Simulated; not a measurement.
# La2Fe2As2O2, PBEsol with spin-orbit coupling: a self-consistent calculation at fixed positions

Program: an electronic-structure code (development build), plane waves with its own PAW datasets. The cell is strained, with displaced atoms. It was generated, and needn't be a real material.

## Input

Lengths are in Å, energies in eV and positions fractional. Keys for the starting density, mixing and convergence are left out.

```yaml
crystal:
  lattice:
    - [4.0065, -0.063682, 0.113522]
    - [-0.063682, 4.007314, 0.115382]
    - [0.245899, 0.249928, 8.892836]
  atoms:
    - { symbol: La, position: [0.257553, 0.255838, 0.142915] }
    - { symbol: La, position: [0.766017, 0.767643, 0.859374] }
    - { symbol: Fe, position: [0.765558, 0.256652, 0.495094], spin: 4, spin_axis: [0.99947, -0.01589, 0.02832] }
    - { symbol: Fe, position: [0.235198, 0.763301, 0.490789], spin: 4, spin_axis: [0.99947, -0.01589, 0.02832] }
    - { symbol: As, position: [0.253575, 0.265008, 0.651845] }
    - { symbol: As, position: [0.747764, 0.744883, 0.356122] }
    - { symbol: O, position: [0.748229, 0.24032, 0.002523] }
    - { symbol: O, position: [0.233226, 0.749793, 0.99938] }
kpoints:
  mp_grid: { grid: [5, 5, 2], shift: [0.5, 0.5, 0.0] }
magnetization:
  noncollinear: true
  spin_orbit: true
scf:
  occupations: { method: fermi_dirac }
hamiltonian:
  pseudopotentials: { kind: paw_fr }
  xc: pbesol
basis:
  ecutwfc: 420
```

## Result

- Free energy: -31988.2715 eV per cell, -3998.5339 eV per atom (its zero depends on the PAW datasets)
- Energy extrapolated to zero smearing: -31988.1946 eV per cell
- Valence electrons: 96
- k-points at the start of the run: 50
- Spin: spinor wavefunctions
- Total spin moment of the cell: about (0.0, 0.0, 0.0) μB

Electrons near each atom are the smooth valence density's integral over a sphere (radii in Å: La 1.40, Fe 1.40, As 1.40, O 0.95). The spheres may overlap, only waves up to 11 Å⁻¹ are summed, and the values aren't ionic charges. The spin moments are the program's own, under a smooth weight round each atom that overlaps its neighbours', so an atom can show some of a neighbour's spin and they needn't add up to the total.

| Atom | Electrons | Spin moment (x, y, z), μB |
|---|---|---|
| La 1 | 8.31 | 0.00, 0.00, 0.00 |
| La 2 | 8.30 | 0.00, 0.00, 0.00 |
| Fe 3 | 15.82 | -0.75, -1.47, 0.15 |
| Fe 4 | 15.82 | 0.76, 1.48, -0.15 |
| As 5 | 14.26 | 0.00, 0.00, 0.00 |
| As 6 | 14.45 | 0.00, 0.00, 0.00 |
| O 7 | 5.70 | 0.00, 0.00, 0.00 |
| O 8 | 5.69 | 0.00, 0.00, 0.00 |

Long-wave Fourier components of the smooth valence density, as its integral over the cell times exp(-iG·r), in electrons:

| h k l | d, Å | Re | Im |
|---|---|---|---|
| 0 0 1 | 8.871 | -23.9 | -1.09 |
| 0 0 2 | 4.436 | 28.0 | 2.66 |
| 0 1 0 | 4.001 | -0.17 | -0.01 |
| 1 0 0 | 4.000 | 2.91 | 0.00 |
| 0 1 1 | 3.729 | 10.8 | -0.40 |
| 1 0 1 | 3.728 | 7.98 | 0.05 |
| 1 0 -1 | 3.571 | -11.0 | -0.82 |
| 0 1 -1 | 3.570 | -9.12 | -0.36 |
| 0 1 2 | 3.061 | -27.4 | 2.28 |
| 1 0 2 | 3.059 | -24.2 | 2.06 |
| 0 0 3 | 2.957 | -1.75 | -4.43 |
| 1 0 -2 | 2.889 | 27.9 | 0.32 |
| 0 1 -2 | 2.888 | 27.9 | -0.20 |
| 1 -1 0 | 2.878 | -3.83 | -1.06 |

This state isn't known to be the ground state.
